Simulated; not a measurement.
# S4Sb4I3Br, BLYP: a self-consistent calculation at fixed positions

Program: an electronic-structure code (development build), plane waves with its own PAW datasets. The cell is a crystal's, with a point defect. It was generated, and needn't be a real material.

## Input

Lengths are in Å, energies in eV and positions fractional. Keys for the starting density, mixing and convergence are left out.

```yaml
crystal:
  lattice:
    - [8.374803, 0.098184, 0.286808]
    - [0.116738, 10.296931, 0.107296]
    - [0.138018, 0.043427, 4.044458]
  atoms:
    - { symbol: S, position: [0.836765, 0.058819, 0.310293] }
    - { symbol: S, position: [0.148526, 0.935004, 0.771491] }
    - { symbol: S, position: [0.314988, 0.449879, 0.271228] }
    - { symbol: S, position: [0.664952, 0.566945, 0.777016] }
    - { symbol: Sb, position: [0.159412, 0.120489, 0.237001] }
    - { symbol: Sb, position: [0.861469, 0.885516, 0.76172] }
    - { symbol: Sb, position: [0.61808, 0.399528, 0.226202] }
    - { symbol: Sb, position: [0.378633, 0.634331, 0.759754] }
    - { symbol: I, position: [0.498431, 0.822136, 0.219081] }
    - { symbol: Br, position: [0.496404, 0.216545, 0.675408] }
    - { symbol: I, position: [0.970024, 0.699236, 0.216227] }
    - { symbol: I, position: [0.977642, 0.298941, 0.675514] }
kpoints:
  mp_grid: { grid: [2, 2, 5], shift: [0.0, 0.5, 0.0] }
magnetization:
  spin_polarized: false
scf:
  occupations: { method: fermi_dirac, width: 0.0145 }
  lower_state_search: "off"
hamiltonian:
  pseudopotentials: { kind: paw }
  xc: blyp
basis:
  ecutwfc: 420
```

## Result

- Free energy: -55019.5112 eV per cell, -4584.9593 eV per atom (its zero depends on the PAW datasets)
- Energy extrapolated to zero smearing: -55019.5112 eV per cell
- Valence electrons: 142
- k-points at the start of the run: 10
- Spin: not polarised

Electrons near each atom are the smooth valence density's integral over a sphere (radii in Å: S 1.32, Sb 1.40, I 1.40, Br 1.40). The spheres may overlap, only waves up to 11 Å⁻¹ are summed, and the values aren't ionic charges.

| Atom | Electrons |
|---|---|
| S 1 | 5.24 |
| S 2 | 5.28 |
| S 3 | 5.20 |
| S 4 | 5.34 |
| Sb 5 | 12.81 |
| Sb 6 | 13.04 |
| Sb 7 | 12.92 |
| Sb 8 | 12.92 |
| I 9 | 15.13 |
| Br 10 | 6.07 |
| I 11 | 15.17 |
| I 12 | 15.11 |

Long-wave Fourier components of the smooth valence density, as its integral over the cell times exp(-iG·r), in electrons:

| h k l | d, Å | Re | Im |
|---|---|---|---|
| 0 1 0 | 10.293 | -1.46 | 10.6 |
| 1 0 0 | 8.359 | 6.42 | 3.57 |
| 1 1 0 | 6.560 | 15.0 | -11.1 |
| 1 -1 0 | 6.420 | 20.6 | 6.36 |
| 0 2 0 | 5.147 | -18.3 | 7.58 |
| 1 2 0 | 4.426 | -30.9 | -6.13 |
| 1 -2 0 | 4.340 | 14.3 | 6.35 |
| 2 0 0 | 4.179 | 28.6 | 8.75 |
| 0 0 1 | 4.037 | 0.61 | -9.09 |
| 2 1 0 | 3.902 | -28.8 | 8.65 |
| 2 -1 0 | 3.843 | 18.5 | -8.05 |
| 0 1 1 | 3.784 | 2.91 | 10.0 |
| 1 0 1 | 3.736 | -6.93 | 8.02 |
| 0 1 -1 | 3.733 | -2.63 | 13.9 |

This state isn't known to be the ground state.
